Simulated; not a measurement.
# Li4Hg4, PBEsol: a self-consistent calculation at fixed positions

Program: an electronic-structure code (development build), plane waves with its own PAW datasets. The cell is strained, with displaced atoms. It was generated, and needn't be a real material.

## Input

Lengths are in Å, energies in eV and positions fractional. Keys for the starting density, mixing and convergence are left out.

```yaml
crystal:
  lattice:
    - [6.497279, 0.033311, -0.020734]
    - [0.033311, 6.535114, -0.018645]
    - [-0.010367, -0.009323, 3.401979]
  atoms:
    - { symbol: Li, position: [0.016408, 0.986853, 0.021706] }
    - { symbol: Li, position: [0.000863, 0.489283, 0.957619] }
    - { symbol: Li, position: [0.489675, 0.971249, 0.009863] }
    - { symbol: Li, position: [0.501268, 0.472713, 0.002217] }
    - { symbol: Hg, position: [0.224042, 0.264315, 0.47302] }
    - { symbol: Hg, position: [0.213776, 0.73209, 0.53784] }
    - { symbol: Hg, position: [0.775733, 0.24792, 0.522938] }
    - { symbol: Hg, position: [0.739567, 0.765658, 0.528784] }
kpoints:
  mp_grid: { grid: [3, 3, 5], shift: [0.5, 0.5, 0.5] }
magnetization:
  spin_polarized: false
scf:
  occupations: { method: fermi_dirac }
  lower_state_search: "off"
hamiltonian:
  pseudopotentials: { kind: paw }
  xc: pbesol
basis:
  ecutwfc: 420
```

## Result

- Free energy: -55487.0951 eV per cell, -6935.8869 eV per atom (its zero depends on the PAW datasets)
- Energy extrapolated to zero smearing: -55487.0524 eV per cell
- Valence electrons: 92
- k-points at the start of the run: 23
- Spin: not polarised

Electrons near each atom are the smooth valence density's integral over a sphere (radii in Å: Li 1.40, Hg 1.40). The spheres may overlap, only waves up to 11 Å⁻¹ are summed, and the values aren't ionic charges.

| Atom | Electrons |
|---|---|
| Li 1 | 2.83 |
| Li 2 | 2.96 |
| Li 3 | 2.68 |
| Li 4 | 2.66 |
| Hg 5 | 18.62 |
| Hg 6 | 18.62 |
| Hg 7 | 18.60 |
| Hg 8 | 18.59 |

Long-wave Fourier components of the smooth valence density, as its integral over the cell times exp(-iG·r), in electrons:

| h k l | d, Å | Re | Im |
|---|---|---|---|
| 0 1 0 | 6.535 | -1.64 | -0.06 |
| 1 0 0 | 6.497 | 8.67 | -0.01 |
| 1 1 0 | 4.631 | -1.01 | 1.97 |
| 1 -1 0 | 4.584 | -0.44 | 7.21 |
| 0 0 1 | 3.402 | -46.2 | 5.50 |
| 0 2 0 | 3.267 | -45.1 | 3.64 |
| 2 0 0 | 3.248 | -42.7 | -7.87 |
| 0 1 -1 | 3.024 | 6.58 | 1.11 |
| 1 0 -1 | 3.021 | -2.72 | -1.65 |
| 0 1 1 | 3.011 | -4.29 | -0.34 |
| 1 0 1 | 3.006 | -9.25 | 0.05 |
| 1 2 0 | 2.931 | -8.12 | -2.03 |
| 2 1 0 | 2.921 | 7.78 | 0.94 |
| 1 -2 0 | 2.907 | -3.08 | 0.33 |

This state isn't known to be the ground state.
